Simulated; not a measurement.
# Tm2Te2, PBE +U: a self-consistent calculation at fixed positions

Program: an electronic-structure code (development build), plane waves with its own PAW datasets. The cell is strained, with displaced atoms. It was generated, and needn't be a real material.

## Input

Lengths are in Å, energies in eV and positions fractional. Keys for the starting density, mixing and convergence are left out.

```yaml
crystal:
  lattice:
    - [-3.210812, 0.01275, 3.245726]
    - [3.288965, 0.080977, 3.323879]
    - [0.068227, 6.529626, 0.093727]
  atoms:
    - { symbol: Tm, position: [0.980433, 0.994192, 0.499659], spin: 2.0 }
    - { symbol: Tm, position: [0.483494, 0.503586, 0.987177], spin: -2.0 }
    - { symbol: Te, position: [0.950202, 0.004187, 0.981188] }
    - { symbol: Te, position: [0.498533, 0.530843, 0.482133] }
kpoints:
  mp_grid: { grid: [4, 4, 3], shift: [0.5, 0.0, 0.0] }
magnetization:
  spin_polarized: true
scf:
  occupations: { method: cold, width: 0.0148 }
hamiltonian:
  pseudopotentials: { kind: paw }
  xc: pbe
  hubbard: { projectors: atomic, sites: [{ species: Tm, l: f, u_eff: 6.25 }] }
basis:
  ecutwfc: 420
```

## Result

- Free energy: -39788.4228 eV per cell, -9947.1057 eV per atom (its zero depends on the PAW datasets)
- Energy extrapolated to zero smearing: -39788.4228 eV per cell
- Valence electrons: 78
- k-points at the start of the run: 24
- Spin: collinear
- Total spin moment of the cell: about 0.0 μB

Electrons near each atom are the smooth valence density's integral over a sphere (radii in Å: Tm 1.40, Te 1.40). The spheres may overlap, only waves up to 11 Å⁻¹ are summed, and the values aren't ionic charges. The spin moments are the program's own, from other spheres that don't overlap.

| Atom | Electrons | Spin moment, μB |
|---|---|---|
| Tm 1 | 20.82 | 1.01 |
| Tm 2 | 20.82 | -1.01 |
| Te 3 | 14.21 | 0.00 |
| Te 4 | 14.22 | 0.00 |

Long-wave Fourier components of the smooth valence density, as the integral over the cell of the density times exp(-iG·r), in electrons:

| h k l | d, Å | Re | Im |
|---|---|---|---|
| 0 0 1 | 6.527 | -0.08 | 1.72 |
| 0 1 0 | 4.674 | 0.23 | 3.26 |
| 1 0 0 | 4.565 | -0.66 | 4.13 |
| 0 1 1 | 3.864 | -12.9 | -1.62 |
| 1 0 1 | 3.750 | -13.6 | 0.61 |
| 0 1 -1 | 3.739 | -13.5 | -3.80 |
| 1 0 -1 | 3.732 | -13.1 | -1.53 |
| 1 1 0 | 3.283 | 52.8 | 5.00 |
| 0 0 2 | 3.263 | 52.7 | 7.36 |
| 1 -1 0 | 3.249 | 52.3 | 8.91 |
| 1 1 1 | 2.967 | -0.72 | 4.35 |
| 1 -1 -1 | 2.932 | -0.14 | 0.56 |
| 1 1 -1 | 2.900 | 0.47 | 1.75 |
| 1 -1 1 | 2.885 | -0.76 | 3.02 |

This state isn't known to be the ground state. An open f shell has many self-consistent states, and a run often ends in a higher one.
